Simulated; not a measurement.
# Pt4Zr3HfGe4, PBE: a self-consistent calculation at fixed positions

Program: an electronic-structure code (development build), plane waves with its own PAW datasets. The cell is a crystal's, with a point defect. It was generated, and needn't be a real material.

## Input

Lengths are in Å, energies in eV and positions fractional. Keys for the starting density, mixing and convergence are left out.

```yaml
crystal:
  lattice:
    - [6.729978, 0.021632, -0.004036]
    - [0.012915, 4.02218, -0.094852]
    - [-0.004646, -0.182889, 7.861826]
  atoms:
    - { symbol: Pt, position: [0.140267, 0.26319, 0.064926] }
    - { symbol: Pt, position: [0.346513, 0.748478, 0.557604] }
    - { symbol: Pt, position: [0.653198, 0.240062, 0.429595] }
    - { symbol: Pt, position: [0.854967, 0.751749, 0.929994] }
    - { symbol: Zr, position: [0.02553, 0.236701, 0.688606] }
    - { symbol: Hf, position: [0.467748, 0.747914, 0.173357] }
    - { symbol: Zr, position: [0.530939, 0.240901, 0.820382] }
    - { symbol: Zr, position: [0.9722, 0.751042, 0.314448] }
    - { symbol: Ge, position: [0.252903, 0.241549, 0.384022] }
    - { symbol: Ge, position: [0.240605, 0.74814, 0.8788] }
    - { symbol: Ge, position: [0.754679, 0.231243, 0.117598] }
    - { symbol: Ge, position: [0.739529, 0.732236, 0.621192] }
kpoints:
  mp_grid: { grid: [3, 5, 3], shift: [0.0, 0.0, 0.5] }
magnetization:
  spin_polarized: false
scf:
  occupations: { method: fermi_dirac }
  lower_state_search: "off"
hamiltonian:
  pseudopotentials: { kind: paw }
  xc: pbe
basis:
  ecutwfc: 420
```

## Result

- Free energy: -95556.1612 eV per cell, -7963.0134 eV per atom (its zero depends on the PAW datasets)
- Energy extrapolated to zero smearing: -95556.1097 eV per cell
- Valence electrons: 190
- k-points at the start of the run: 23
- Spin: not polarised

Electrons near each atom are the smooth valence density's integral over a sphere (radii in Å: Pt 1.40, Zr 1.40, Hf 1.40, Ge 1.40). The spheres may overlap, only waves up to 11 Å⁻¹ are summed, and the values aren't ionic charges.

| Atom | Electrons |
|---|---|
| Pt 1 | 17.12 |
| Pt 2 | 17.11 |
| Pt 3 | 17.09 |
| Pt 4 | 17.16 |
| Zr 5 | 9.94 |
| Hf 6 | 23.83 |
| Zr 7 | 9.94 |
| Zr 8 | 9.93 |
| Ge 9 | 13.34 |
| Ge 10 | 13.33 |
| Ge 11 | 13.37 |
| Ge 12 | 13.32 |

Long-wave Fourier components of the smooth valence density, as its integral over the cell times exp(-iG·r), in electrons:

| h k l | d, Å | Re | Im |
|---|---|---|---|
| 0 0 1 | 7.855 | 7.21 | -12.0 |
| 1 0 0 | 6.730 | -11.3 | -2.36 |
| 1 0 -1 | 5.113 | 16.0 | -12.3 |
| 1 0 1 | 5.108 | 10.7 | 11.5 |
| 0 1 0 | 4.019 | 1.17 | 12.6 |
| 0 0 2 | 3.928 | 12.2 | -8.34 |
| 0 1 -1 | 3.648 | 12.0 | 6.30 |
| 0 1 1 | 3.512 | -12.7 | 4.41 |
| 1 1 0 | 3.460 | 3.49 | -10.9 |
| 1 -1 0 | 3.441 | -4.23 | 13.5 |
| 1 0 -2 | 3.394 | -1.44 | -10.6 |
| 1 0 2 | 3.391 | 12.9 | 9.82 |
| 2 0 0 | 3.365 | -18.8 | 3.21 |
| 1 1 -1 | 3.215 | 7.01 | -0.15 |

This state isn't known to be the ground state.
